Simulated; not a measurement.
# P2Tl2O8, r2SCAN: a self-consistent calculation at fixed positions

Program: an electronic-structure code (development build), plane waves with its own PAW datasets. The cell matches entry 2310637 of the Crystallography Open Database, at 1.042 times its volume per atom.

## Input

Lengths are in Å, energies in eV and positions fractional. Keys for the starting density, mixing and convergence are left out.

```yaml
crystal:
  lattice:
    - [2.73443204, 4.05983329, 0.0]
    - [2.73443204, -4.05983329, 0.0]
    - [0.0, 0.0, -7.16781054]
  atoms:
    - { symbol: P, position: [0.358, 0.642, 0.75] }
    - { symbol: P, position: [0.642, 0.358, 0.25] }
    - { symbol: Tl, position: [0.0, 0.0, 0.0] }
    - { symbol: Tl, position: [0.0, 0.0, 0.5] }
    - { symbol: O, position: [0.706, 0.766, 0.75] }
    - { symbol: O, position: [0.294, 0.234, 0.25] }
    - { symbol: O, position: [0.766, 0.706, 0.25] }
    - { symbol: O, position: [0.234, 0.294, 0.75] }
    - { symbol: O, position: [0.246, 0.754, 0.93] }
    - { symbol: O, position: [0.754, 0.246, 0.43] }
    - { symbol: O, position: [0.754, 0.246, 0.07] }
    - { symbol: O, position: [0.246, 0.754, 0.57] }
kpoints:
  mp_grid: { grid: [4, 4, 3], shift: [0.5, 0.5, 0.5] }
magnetization:
  spin_polarized: false
scf:
  occupations: { method: fermi_dirac, width: 0.0159 }
  lower_state_search: "off"
hamiltonian:
  pseudopotentials: { kind: paw }
  xc: r2scan
basis:
  ecutwfc: 500
```

## Result

- Free energy: -28983.9631 eV per cell, -2415.3303 eV per atom (its zero depends on the PAW datasets)
- Energy extrapolated to zero smearing: -28983.9631 eV per cell
- Valence electrons: 84
- k-points at the start of the run: 12
- Spin: not polarised

Electrons near each atom are the smooth valence density's integral over a sphere (radii in Å: P 1.39, Tl 1.40, O 0.95). The spheres may overlap, only waves up to 11 Å⁻¹ are summed, and the values aren't ionic charges.

| Atom | Electrons |
|---|---|
| P 1 | 8.89 |
| P 2 | 8.89 |
| Tl 3 | 11.29 |
| Tl 4 | 11.29 |
| O 5 | 5.87 |
| O 6 | 5.87 |
| O 7 | 5.87 |
| O 8 | 5.87 |
| O 9 | 5.89 |
| O 10 | 5.89 |
| O 11 | 5.89 |
| O 12 | 5.89 |

Long-wave Fourier components of the smooth valence density, as its integral over the cell times exp(-iG·r), in electrons:

| h k l | d, Å | Re | Im |
|---|---|---|---|
| 0 1 0 | 4.536 | 13.8 | 0.00 |
| 1 0 0 | 4.536 | 13.8 | 0.00 |
| 1 -1 0 | 4.060 | 14.7 | 0.00 |
| 0 1 1 | 3.833 | -12.5 | 0.00 |
| 0 1 -1 | 3.833 | 12.5 | 0.00 |
| 1 0 1 | 3.833 | 12.5 | 0.00 |
| 1 0 -1 | 3.833 | -12.5 | 0.00 |
| 0 0 2 | 3.584 | 4.72 | 0.00 |
| 1 -1 1 | 3.533 | -10.6 | 0.00 |
| 1 -1 -1 | 3.533 | 10.6 | 0.00 |
| 0 1 2 | 2.812 | 16.2 | 0.00 |
| 0 1 -2 | 2.812 | 16.2 | 0.00 |
| 1 0 2 | 2.812 | 16.2 | 0.00 |
| 1 0 -2 | 2.812 | 16.2 | 0.00 |

This state isn't known to be the ground state.
